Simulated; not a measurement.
# Nd2, r2SCAN with spin-orbit coupling: a self-consistent calculation at fixed positions

Program: an electronic-structure code (development build), plane waves with its own PAW datasets. The cell is a known structure type with other elements put in, then strained and with its atoms displaced. It was generated, and needn't be a real material.

## Input

Lengths are in Å, energies in eV and positions fractional. Keys for the starting density, mixing and convergence are left out.

```yaml
crystal:
  lattice:
    - [3.639293, -0.028159, -0.073576]
    - [-1.844033, 3.27683, 0.044326]
    - [-0.237113, 0.028051, 11.818093]
  atoms:
    - { symbol: Nd, position: [0.209979, 0.622726, 0.226713], spin: 3, spin_axis: [-0.83594, -0.20813, 0.50782] }
    - { symbol: Nd, position: [0.557828, 0.207914, 0.74074], spin: 3, spin_axis: [-0.83594, -0.20813, 0.50782] }
kpoints:
  mp_grid: { grid: [6, 6, 2], shift: [0.5, 0.5, 0.0] }
magnetization:
  noncollinear: true
  spin_orbit: true
scf:
  occupations: { method: fermi_dirac }
hamiltonian:
  pseudopotentials: { kind: paw_fr }
  xc: r2scan
basis:
  ecutwfc: 500
```

## Result

- Free energy: -14657.0584 eV per cell, -7328.5292 eV per atom (its zero depends on the PAW datasets)
- Energy extrapolated to zero smearing: -14656.9896 eV per cell
- Valence electrons: 28
- k-points at the start of the run: 36
- Spin: spinor wavefunctions
- Total spin moment of the cell: about (-9.2, -2.3, 5.6) μB

Electrons near each atom are the smooth valence density's integral over a sphere (radii in Å: Nd 1.40). The spheres may overlap, only waves up to 11 Å⁻¹ are summed, and the values aren't ionic charges. The spin moments are the program's own, under a smooth weight round each atom that overlaps its neighbours', so an atom can show some of a neighbour's spin and they needn't add up to the total.

| Atom | Electrons | Spin moment (x, y, z), μB |
|---|---|---|
| Nd 1 | 11.59 | -3.10, -0.77, 1.88 |
| Nd 2 | 11.59 | -3.10, -0.77, 1.88 |

Long-wave Fourier components of the smooth valence density, as its integral over the cell times exp(-iG·r), in electrons:

| h k l | d, Å | Re | Im |
|---|---|---|---|
| 0 0 1 | 11.811 | 1.16 | 0.12 |
| 0 0 2 | 5.905 | -21.7 | -4.49 |
| 0 0 3 | 3.937 | -2.19 | -0.69 |
| 0 1 0 | 3.262 | -3.27 | -1.93 |
| 1 -1 0 | 3.197 | -10.1 | -2.02 |
| 1 0 0 | 3.156 | -4.74 | -4.24 |
| 0 1 1 | 3.148 | 10.7 | 7.84 |
| 0 1 -1 | 3.141 | -12.3 | -5.64 |
| 1 -1 -1 | 3.116 | -9.67 | -0.92 |
| 1 0 -1 | 3.075 | 9.47 | 6.87 |
| 1 -1 1 | 3.057 | 8.28 | 2.56 |
| 1 0 1 | 3.025 | -8.12 | -8.91 |
| 0 0 4 | 2.953 | 12.2 | 5.28 |
| 0 1 2 | 2.861 | 3.25 | 2.95 |

A later search on this cell and these settings reached a lower state, so the state above isn't the ground state. An open f shell has many self-consistent states, and a run often ends in a higher one.
